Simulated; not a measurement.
# Ge2Lu2Ag2, a composed functional: a self-consistent calculation at fixed positions

Program: an electronic-structure code (development build), plane waves with its own PAW datasets. The cell is a known structure type with other elements put in, at an estimated volume. It was generated, and needn't be a real material.

## Input

Lengths are in Å, energies in eV and positions fractional. Keys for the starting density, mixing and convergence are left out.

```yaml
crystal:
  lattice:
    - [4.395427, 0.0, 0.0]
    - [-2.197713, 3.806553, 0.0]
    - [0.0, 0.0, 6.858193]
  atoms:
    - { symbol: Ge, position: [0.3333, 0.6667, 0.279] }
    - { symbol: Ge, position: [0.6666, 0.3333, 0.779] }
    - { symbol: Lu, position: [0.0, 0.0, 0.0] }
    - { symbol: Lu, position: [0.0, 0.0, 0.5] }
    - { symbol: Ag, position: [0.3333, 0.6667, 0.685] }
    - { symbol: Ag, position: [0.6666, 0.3333, 0.185] }
kpoints:
  mp_grid: { grid: [5, 5, 3], shift: [0.0, 0.0, 0.0] }
magnetization:
  spin_polarized: false
scf:
  occupations: { method: fermi_dirac }
  lower_state_search: "off"
hamiltonian:
  pseudopotentials: { kind: paw }
  xc: { exchange: { b88: 0.67, slater: 0.33 }, correlation: pbe }
basis:
  ecutwfc: 420
```

## Result

- Free energy: -52912.9988 eV per cell, -8818.8331 eV per atom (its zero depends on the PAW datasets)
- Energy extrapolated to zero smearing: -52912.9855 eV per cell
- Valence electrons: 116
- k-points at the start of the run: 24
- Spin: not polarised

Electrons near each atom are the smooth valence density's integral over a sphere (radii in Å: Ge 1.40, Lu 1.40, Ag 1.40). The spheres may overlap, only waves up to 11 Å⁻¹ are summed, and the values aren't ionic charges.

| Atom | Electrons |
|---|---|
| Ge 1 | 13.18 |
| Ge 2 | 13.18 |
| Lu 3 | 22.97 |
| Lu 4 | 22.97 |
| Ag 5 | 18.32 |
| Ag 6 | 18.32 |

Long-wave Fourier components of the smooth valence density, as the integral over the cell of the density times exp(-iG·r), in electrons:

| h k l | d, Å | Re | Im |
|---|---|---|---|
| 0 1 0 | 3.807 | 13.2 | 0.00 |
| 1 0 0 | 3.807 | 13.2 | -0.01 |
| 1 -1 0 | 3.807 | 13.2 | -0.01 |
| 0 0 2 | 3.429 | -1.41 | -12.6 |
| 0 1 1 | 3.328 | -4.00 | -12.6 |
| 0 1 -1 | 3.328 | 4.00 | -12.6 |
| 1 0 1 | 3.328 | 3.99 | 12.6 |
| 1 0 -1 | 3.328 | -4.00 | 12.6 |
| 1 -1 1 | 3.328 | -3.99 | -12.6 |
| 1 -1 -1 | 3.328 | 4.00 | -12.6 |
| 0 1 2 | 2.548 | 46.5 | 4.85 |
| 0 1 -2 | 2.548 | 46.5 | -4.85 |
| 1 0 2 | 2.548 | 46.5 | 4.86 |
| 1 0 -2 | 2.548 | 46.5 | -4.85 |

This state isn't known to be the ground state.
